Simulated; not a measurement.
# Sr2Cu2O4, PBE +U: a self-consistent calculation at fixed positions

Program: an electronic-structure code (development build), plane waves with its own PAW datasets. The cell is a known structure type with other elements put in, at an estimated volume. It was generated, and needn't be a real material.

## Input

Lengths are in Å, energies in eV and positions fractional. Keys for the starting density, mixing and convergence are left out.

```yaml
crystal:
  lattice:
    - [4.070206, 0.0, 3.543709]
    - [0.0, 4.070206, 0.0]
    - [4.070206, 0.0, -3.543709]
  atoms:
    - { symbol: Sr, position: [0.0, 0.5, 0.5] }
    - { symbol: Sr, position: [0.5, 0.5, 0.0] }
    - { symbol: Cu, position: [0.0, 0.0, 0.0], spin: 1.0 }
    - { symbol: Cu, position: [0.5, 0.0, 0.5], spin: 1.0 }
    - { symbol: O, position: [0.25, 0.0, 0.25] }
    - { symbol: O, position: [0.75, 0.0, 0.75] }
    - { symbol: O, position: [0.0, 0.5, 0.0] }
    - { symbol: O, position: [0.5, 0.5, 0.5] }
kpoints:
  mp_grid: { grid: [4, 5, 4], shift: [0.0, 0.5, 0.0] }
magnetization:
  spin_polarized: true
scf:
  occupations: { method: fermi_dirac }
hamiltonian:
  pseudopotentials: { kind: paw }
  xc: pbe
  hubbard:
    sites: [{ species: Cu, l: d, u_eff: 3.39 }]
    projectors: all-electron-ortho-atomic
basis:
  ecutwfc: 420
```

## Result

- Free energy: -22610.6521 eV per cell, -2826.3315 eV per atom (its zero depends on the PAW datasets)
- Energy extrapolated to zero smearing: -22610.6018 eV per cell
- Valence electrons: 82
- k-points at the start of the run: 21
- Spin: collinear, with every site's spin moment under 0.01 μB

Electrons near each atom are the smooth valence density's integral over a sphere (radii in Å: Sr 1.40, Cu 1.40, O 0.95). The spheres may overlap, only waves up to 11 Å⁻¹ are summed, and the values aren't ionic charges.

| Atom | Electrons |
|---|---|
| Sr 1 | 8.06 |
| Sr 2 | 8.06 |
| Cu 3 | 18.68 |
| Cu 4 | 18.68 |
| O 5 | 5.58 |
| O 6 | 5.58 |
| O 7 | 5.58 |
| O 8 | 5.58 |

Long-wave Fourier components of the smooth valence density, as its integral over the cell times exp(-iG·r), in electrons:

| h k l | d, Å | Re | Im |
|---|---|---|---|
| 0 1 0 | 4.070 | 19.6 | 0.00 |
| 1 0 1 | 4.070 | 19.6 | 0.00 |
| 1 0 -1 | 3.544 | 39.7 | 0.00 |
| 1 1 1 | 2.878 | 19.7 | 0.00 |
| 1 -1 1 | 2.878 | 19.7 | 0.00 |
| 0 0 2 | 2.673 | 35.4 | 0.00 |
| 1 1 -1 | 2.673 | 35.4 | 0.00 |
| 1 -1 -1 | 2.673 | 35.4 | 0.00 |
| 2 0 0 | 2.673 | 35.4 | 0.00 |
| 0 1 2 | 2.234 | 5.04 | 0.00 |
| 0 1 -2 | 2.234 | 5.04 | 0.00 |
| 2 1 0 | 2.234 | 5.04 | 0.00 |
| 2 -1 0 | 2.234 | 5.04 | 0.00 |
| 0 2 0 | 2.035 | 40.3 | 0.00 |

This state isn't known to be the ground state.
